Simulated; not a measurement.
# Sn4Gd4Ni4, PBE: a self-consistent calculation at fixed positions

Program: an electronic-structure code (development build), plane waves with its own PAW datasets. The cell matches entry 1522797 of the Crystallography Open Database, at 1.022 times its volume per atom.

## Input

Lengths are in Å, energies in eV and positions fractional. Keys for the starting density, mixing and convergence are left out.

```yaml
crystal:
  lattice:
    - [7.290694, 0.0, 0.0]
    - [0.0, 4.513239, 0.0]
    - [0.0, 0.0, 7.740003]
  atoms:
    - { symbol: Sn, position: [0.301, 0.25, 0.41] }
    - { symbol: Sn, position: [0.199, 0.75, 0.91] }
    - { symbol: Sn, position: [0.801, 0.25, 0.09] }
    - { symbol: Sn, position: [0.699, 0.75, 0.59] }
    - { symbol: Gd, position: [0.0, 0.25, 0.7] }
    - { symbol: Gd, position: [0.5, 0.75, 0.2] }
    - { symbol: Gd, position: [0.5, 0.25, 0.8] }
    - { symbol: Gd, position: [0.0, 0.75, 0.3] }
    - { symbol: Ni, position: [0.199, 0.25, 0.09] }
    - { symbol: Ni, position: [0.301, 0.75, 0.59] }
    - { symbol: Ni, position: [0.699, 0.25, 0.41] }
    - { symbol: Ni, position: [0.801, 0.75, 0.91] }
kpoints:
  mp_grid: { grid: [3, 4, 3], shift: [0.0, 0.5, 0.5] }
magnetization:
  spin_polarized: false
scf:
  occupations: { method: fermi_dirac }
  lower_state_search: "off"
hamiltonian:
  pseudopotentials: { kind: paw }
  xc: pbe
basis:
  ecutwfc: 420
```

## Result

- Free energy: -84764.0497 eV per cell, -7063.6708 eV per atom (its zero depends on the PAW datasets)
- Energy extrapolated to zero smearing: -84762.3300 eV per cell
- Valence electrons: 200
- k-points at the start of the run: 8
- Spin: not polarised

Electrons near each atom are the smooth valence density's integral over a sphere (radii in Å: Sn 1.40, Gd 1.40, Ni 1.38). The spheres may overlap, only waves up to 11 Å⁻¹ are summed, and the values aren't ionic charges.

| Atom | Electrons |
|---|---|
| Sn 1 | 12.45 |
| Sn 2 | 12.45 |
| Sn 3 | 12.45 |
| Sn 4 | 12.45 |
| Gd 5 | 15.87 |
| Gd 6 | 15.87 |
| Gd 7 | 15.87 |
| Gd 8 | 15.87 |
| Ni 9 | 17.53 |
| Ni 10 | 17.53 |
| Ni 11 | 17.53 |
| Ni 12 | 17.53 |

Long-wave Fourier components of the smooth valence density, as its integral over the cell times exp(-iG·r), in electrons:

| h k l | d, Å | Re | Im |
|---|---|---|---|
| 1 0 1 | 5.307 | 11.5 | 0.00 |
| 1 0 -1 | 5.307 | 11.5 | 0.00 |
| 0 1 1 | 3.899 | -5.48 | 0.00 |
| 0 1 -1 | 3.899 | 5.48 | 0.00 |
| 0 0 2 | 3.870 | 1.56 | 0.00 |
| 2 0 0 | 3.645 | -29.4 | 0.00 |
| 1 1 1 | 3.438 | -17.2 | 0.00 |
| 1 1 -1 | 3.438 | -17.2 | 0.00 |
| 1 -1 1 | 3.438 | 17.2 | 0.00 |
| 1 -1 -1 | 3.438 | 17.2 | 0.00 |
| 1 0 2 | 3.418 | -18.5 | 0.00 |
| 1 0 -2 | 3.418 | 18.5 | 0.00 |
| 2 0 1 | 3.298 | -6.86 | 0.00 |
| 2 0 -1 | 3.298 | 6.86 | 0.00 |

This state isn't known to be the ground state.
